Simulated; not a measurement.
# AuPt, a composed functional: a self-consistent calculation at fixed positions

Program: an electronic-structure code (development build), plane waves with its own PAW datasets. The cell is a crystal's, with a point defect. It was generated, and needn't be a real material.

## Input

Lengths are in Å, energies in eV and positions fractional. Keys for the starting density, mixing and convergence are left out.

```yaml
crystal:
  lattice:
    - [-2.038958, -0.001402, 2.036058]
    - [2.041148, 0.009815, 2.038249]
    - [0.011217, 4.08959, 0.008413]
  atoms:
    - { symbol: Au, position: [0.017094, 0.035211, 0.921777] }
    - { symbol: Pt, position: [0.411117, 0.492392, 0.547577] }
kpoints:
  mp_grid: { grid: [6, 6, 5], shift: [0.0, 0.5, 0.5] }
magnetization:
  spin_polarized: false
scf:
  occupations: { method: fermi_dirac, width: 0.0356 }
  lower_state_search: "off"
hamiltonian:
  pseudopotentials: { kind: paw }
  xc: { exchange: r2scan, correlation: pbesol }
basis:
  ecutwfc: 500
```

## Result

- Free energy: -25726.0217 eV per cell, -12863.0109 eV per atom (its zero depends on the PAW datasets)
- Energy extrapolated to zero smearing: -25726.0163 eV per cell
- Valence electrons: 37
- k-points at the start of the run: 90
- Spin: not polarised

Electrons near each atom are the smooth valence density's integral over a sphere (radii in Å: Au 1.40, Pt 1.40). The spheres may overlap, only waves up to 11 Å⁻¹ are summed, and the values aren't ionic charges.

| Atom | Electrons |
|---|---|
| Au 1 | 18.23 |
| Pt 2 | 17.26 |

Long-wave Fourier components of the smooth valence density, as its integral over the cell times exp(-iG·r), in electrons:

| h k l | d, Å | Re | Im |
|---|---|---|---|
| 0 0 1 | 4.090 | -0.23 | 10.8 |
| 0 1 0 | 2.885 | 0.54 | -3.00 |
| 1 0 0 | 2.881 | 2.36 | -6.80 |
| 0 1 1 | 2.365 | 16.8 | 0.35 |
| 1 0 -1 | 2.357 | 12.9 | 1.18 |
| 1 0 1 | 2.354 | 16.3 | 5.48 |
| 0 1 -1 | 2.350 | 14.6 | -3.07 |
| 0 0 2 | 2.045 | 9.51 | 2.36 |
| 1 -1 0 | 2.040 | 13.1 | 4.09 |
| 1 1 0 | 2.037 | 12.4 | 1.43 |
| 1 -1 -1 | 1.829 | 1.86 | -6.20 |
| 1 1 1 | 1.826 | 0.77 | -0.66 |
| 1 -1 1 | 1.821 | -0.36 | 2.30 |
| 1 1 -1 | 1.820 | 0.75 | -8.66 |

This state isn't known to be the ground state.
